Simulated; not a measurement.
# Ag5Pr, PBEsol: a self-consistent calculation at fixed positions

Program: an electronic-structure code (development build), plane waves with its own PAW datasets. The cell is a known structure type with other elements put in, at an estimated volume. It was generated, and needn't be a real material.

## Input

Lengths are in Å, energies in eV and positions fractional. Keys for the starting density, mixing and convergence are left out.

```yaml
crystal:
  lattice:
    - [2.880914, 4.989886, 0.0]
    - [-2.880914, 4.989886, 0.0]
    - [0.0, 0.0, 4.59782]
  atoms:
    - { symbol: Ag, position: [0.3333, 0.3334, 0.0] }
    - { symbol: Ag, position: [0.6666, 0.6667, 0.0] }
    - { symbol: Ag, position: [0.5, 0.5, 0.5] }
    - { symbol: Ag, position: [0.5, 0.0, 0.5] }
    - { symbol: Ag, position: [0.0, 0.5, 0.5] }
    - { symbol: Pr, position: [0.0, 0.0, 0.0] }
kpoints:
  mp_grid: { grid: [4, 4, 4], shift: [0.0, 0.0, 0.5] }
magnetization:
  spin_polarized: false
scf:
  occupations: { method: fermi_dirac }
  lower_state_search: "off"
hamiltonian:
  pseudopotentials: { kind: paw }
  xc: pbesol
basis:
  ecutwfc: 420
```

## Result

- Free energy: -44452.4013 eV per cell, -7408.7335 eV per atom (its zero depends on the PAW datasets)
- Energy extrapolated to zero smearing: -44452.0681 eV per cell
- Valence electrons: 108
- k-points at the start of the run: 14
- Spin: not polarised

Electrons near each atom are the smooth valence density's integral over a sphere (radii in Å: Ag 1.40, Pr 1.40). The spheres may overlap, only waves up to 11 Å⁻¹ are summed, and the values aren't ionic charges.

| Atom | Electrons |
|---|---|
| Ag 1 | 18.08 |
| Ag 2 | 18.08 |
| Ag 3 | 18.07 |
| Ag 4 | 18.07 |
| Ag 5 | 18.07 |
| Pr 6 | 10.26 |

Long-wave Fourier components of the smooth valence density, as its integral over the cell times exp(-iG·r), in electrons:

| h k l | d, Å | Re | Im |
|---|---|---|---|
| 0 1 0 | 4.990 | -23.3 | 0.01 |
| 1 0 0 | 4.990 | -23.3 | -0.01 |
| 1 1 0 | 4.990 | -23.3 | 0.00 |
| 0 0 1 | 4.598 | -7.11 | 0.00 |
| 0 1 1 | 3.381 | 6.50 | 0.00 |
| 0 1 -1 | 3.381 | 6.50 | 0.00 |
| 1 0 1 | 3.381 | 6.50 | 0.00 |
| 1 0 -1 | 3.381 | 6.50 | 0.00 |
| 1 1 1 | 3.381 | 6.50 | 0.00 |
| 1 1 -1 | 3.381 | 6.50 | 0.00 |
| 1 -1 0 | 2.881 | 17.4 | 0.02 |
| 1 2 0 | 2.881 | 17.4 | -0.01 |
| 2 1 0 | 2.881 | 17.4 | 0.01 |
| 0 2 0 | 2.495 | 25.7 | 0.01 |

This state isn't known to be the ground state.
